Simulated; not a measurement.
# Sr2H4, HSE06: a self-consistent calculation at fixed positions

Program: an electronic-structure code (development build), plane waves with its own PAW datasets. The cell is a known structure type with other elements put in, at an estimated volume. It was generated, and needn't be a real material.

## Input

Lengths are in Å, energies in eV and positions fractional. Keys for the starting density, mixing and convergence are left out.

```yaml
crystal:
  lattice:
    - [0.0, 3.99249, 0.0]
    - [3.99249, 0.0, 0.0]
    - [1.996245, 1.996245, -6.238885]
  atoms:
    - { symbol: Sr, position: [0.875, 0.125, 0.75] }
    - { symbol: Sr, position: [0.125, 0.875, 0.25] }
    - { symbol: H, position: [0.54103, 0.29103, 0.41794] }
    - { symbol: H, position: [0.29103, 0.54103, 0.91794] }
    - { symbol: H, position: [0.45897, 0.70897, 0.58206] }
    - { symbol: H, position: [0.70897, 0.45897, 0.08206] }
kpoints:
  mp_grid: { grid: [3, 3, 2], shift: [0, 0, 0] }
magnetization:
  spin_polarized: false
scf:
  occupations: { method: fermi_dirac }
hamiltonian:
  pseudopotentials: { kind: paw }
  xc: hse06
basis:
  ecutwfc: 420
```

## Result

The hybrid ran on the mesh above. Its free energy and density were then corrected to a 5×5×3 mesh, by adding the change that a PBE run showed between the two meshes.

- Free energy: -7156.1367 eV per cell, -1192.6895 eV per atom (its zero depends on the PAW datasets)
- Valence electrons: 24
- k-points at the start of the run: 8
- Spin: not polarised

Electrons near each atom are the smooth valence density's integral over a sphere (radii in Å: Sr 1.40, H 0.66). The spheres may overlap, only waves up to 11 Å⁻¹ are summed, and the values aren't ionic charges.

| Atom | Electrons |
|---|---|
| Sr 1 | 7.96 |
| Sr 2 | 7.96 |
| H 3 | 0.56 |
| H 4 | 0.56 |
| H 5 | 0.56 |
| H 6 | 0.56 |

Long-wave Fourier components of the smooth valence density, as the integral over the cell of the density times exp(-iG·r), in electrons:

| h k l | d, Å | Re | Im |
|---|---|---|---|
| 0 1 0 | 3.803 | 5.97 | 0.00 |
| 0 1 1 | 3.803 | 5.97 | 0.00 |
| 1 0 0 | 3.803 | 5.97 | 0.00 |
| 1 0 1 | 3.803 | -5.97 | 0.00 |
| 0 0 2 | 3.119 | -7.94 | 0.00 |
| 0 1 2 | 2.880 | -6.31 | 0.00 |
| 0 1 -1 | 2.880 | -6.31 | 0.00 |
| 1 0 2 | 2.880 | -6.31 | 0.00 |
| 1 0 -1 | 2.880 | 6.31 | 0.00 |
| 1 1 0 | 2.572 | 8.83 | 0.00 |
| 1 1 2 | 2.572 | -8.83 | 0.00 |
| 1 -1 1 | 2.572 | -8.82 | 0.00 |
| 1 -1 -1 | 2.572 | 8.82 | 0.00 |
| 0 1 3 | 2.116 | -4.95 | 0.00 |

This state isn't known to be the ground state.
